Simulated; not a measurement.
# Y4O8Cr4, PBE +U: a self-consistent calculation at fixed positions

Program: an electronic-structure code (development build), plane waves with its own PAW datasets. The cell is a known structure type with other elements put in, at an estimated volume. It was generated, and needn't be a real material.

## Input

Lengths are in Å, energies in eV and positions fractional. Keys for the starting density, mixing and convergence are left out.

```yaml
crystal:
  lattice:
    - [0.0, 6.17493531, 0.0]
    - [3.56510431, 0.0, 0.0]
    - [0.0, 0.0, 11.4880867]
  atoms:
    - { symbol: "Y", position: [0.0, 0.0, 0.0], spin: 0.0 }
    - { symbol: "Y", position: [0.5, 0.5, 0.0], spin: 0.0 }
    - { symbol: "Y", position: [0.0, 0.0, 0.5], spin: 0.0 }
    - { symbol: "Y", position: [0.5, 0.5, 0.5], spin: 0.0 }
    - { symbol: O, position: [0.33335, 0.99995, 0.0905], spin: 0.0 }
    - { symbol: O, position: [0.83335, 0.49995, 0.0905], spin: 0.0 }
    - { symbol: O, position: [0.16665, 0.49995, 0.5905], spin: 0.0 }
    - { symbol: O, position: [0.66665, 0.99995, 0.5905], spin: 0.0 }
    - { symbol: O, position: [0.33335, 0.99995, 0.4095], spin: 0.0 }
    - { symbol: O, position: [0.83335, 0.49995, 0.4095], spin: 0.0 }
    - { symbol: O, position: [0.1667, 0.5, 0.9095], spin: 0.0 }
    - { symbol: O, position: [0.6667, 0.0, 0.9095], spin: 0.0 }
    - { symbol: Cr, position: [0.33335, 0.99995, 0.25], spin: 3.0 }
    - { symbol: Cr, position: [0.83335, 0.49995, 0.25], spin: -3.0 }
    - { symbol: Cr, position: [0.16665, 0.49995, 0.75], spin: 3.0 }
    - { symbol: Cr, position: [0.66665, 0.99995, 0.75], spin: -3.0 }
kpoints:
  mp_grid: { grid: [3, 5, 2], shift: [0.0, 0.5, 0.5] }
magnetization:
  spin_polarized: true
scf:
  occupations: { method: fermi_dirac }
hamiltonian:
  pseudopotentials: { kind: paw }
  xc: pbe
  hubbard:
    projectors: all-electron-ortho-atomic
    sites: [{ species: Cr, l: d, u: 3.06, j: 0.99 }]
basis:
  ecutwfc: 420
```

## Result

- Free energy: -33459.1546 eV per cell, -2091.1972 eV per atom (its zero depends on the PAW datasets)
- Energy extrapolated to zero smearing: -33459.1210 eV per cell
- Valence electrons: 148
- k-points at the start of the run: 15
- Spin: collinear
- Total spin moment of the cell: about 0.0 μB

Electrons near each atom are the smooth valence density's integral over a sphere (radii in Å: Y 1.40, O 0.95, Cr 1.40). The spheres may overlap, only waves up to 11 Å⁻¹ are summed, and the values aren't ionic charges. The spin moments are the program's own, from other spheres that don't overlap.

| Atom | Electrons | Spin moment, μB |
|---|---|---|
| Y 1 | 8.99 | 0.00 |
| Y 2 | 8.99 | 0.00 |
| Y 3 | 9.00 | 0.00 |
| Y 4 | 9.00 | 0.00 |
| O 5 | 5.79 | 0.02 |
| O 6 | 5.79 | -0.02 |
| O 7 | 5.79 | 0.02 |
| O 8 | 5.79 | -0.02 |
| O 9 | 5.79 | 0.02 |
| O 10 | 5.79 | -0.02 |
| O 11 | 5.79 | 0.02 |
| O 12 | 5.79 | -0.02 |
| Cr 13 | 13.74 | 2.74 |
| Cr 14 | 13.74 | -2.74 |
| Cr 15 | 13.74 | 2.74 |
| Cr 16 | 13.74 | -2.74 |

Long-wave Fourier components of the smooth valence density, as its integral over the cell times exp(-iG·r), in electrons:

| h k l | d, Å | Re | Im |
|---|---|---|---|
| 0 0 2 | 5.744 | 4.04 | 0.00 |
| 1 1 0 | 3.087 | -16.0 | -0.01 |
| 1 -1 0 | 3.087 | -16.0 | 0.01 |
| 2 0 0 | 3.087 | -15.9 | 0.00 |
| 1 1 1 | 2.982 | -49.3 | -0.01 |
| 1 1 -1 | 2.982 | 49.3 | 0.02 |
| 1 -1 1 | 2.982 | -49.3 | 0.02 |
| 1 -1 -1 | 2.982 | 49.3 | -0.02 |
| 2 0 1 | 2.982 | 49.2 | 0.00 |
| 2 0 -1 | 2.982 | -49.2 | 0.01 |
| 0 0 4 | 2.872 | 34.0 | 0.00 |
| 1 1 2 | 2.720 | 29.2 | 0.01 |
| 1 1 -2 | 2.720 | 29.2 | 0.00 |
| 1 -1 2 | 2.720 | 29.2 | 0.00 |

This state isn't known to be the ground state.
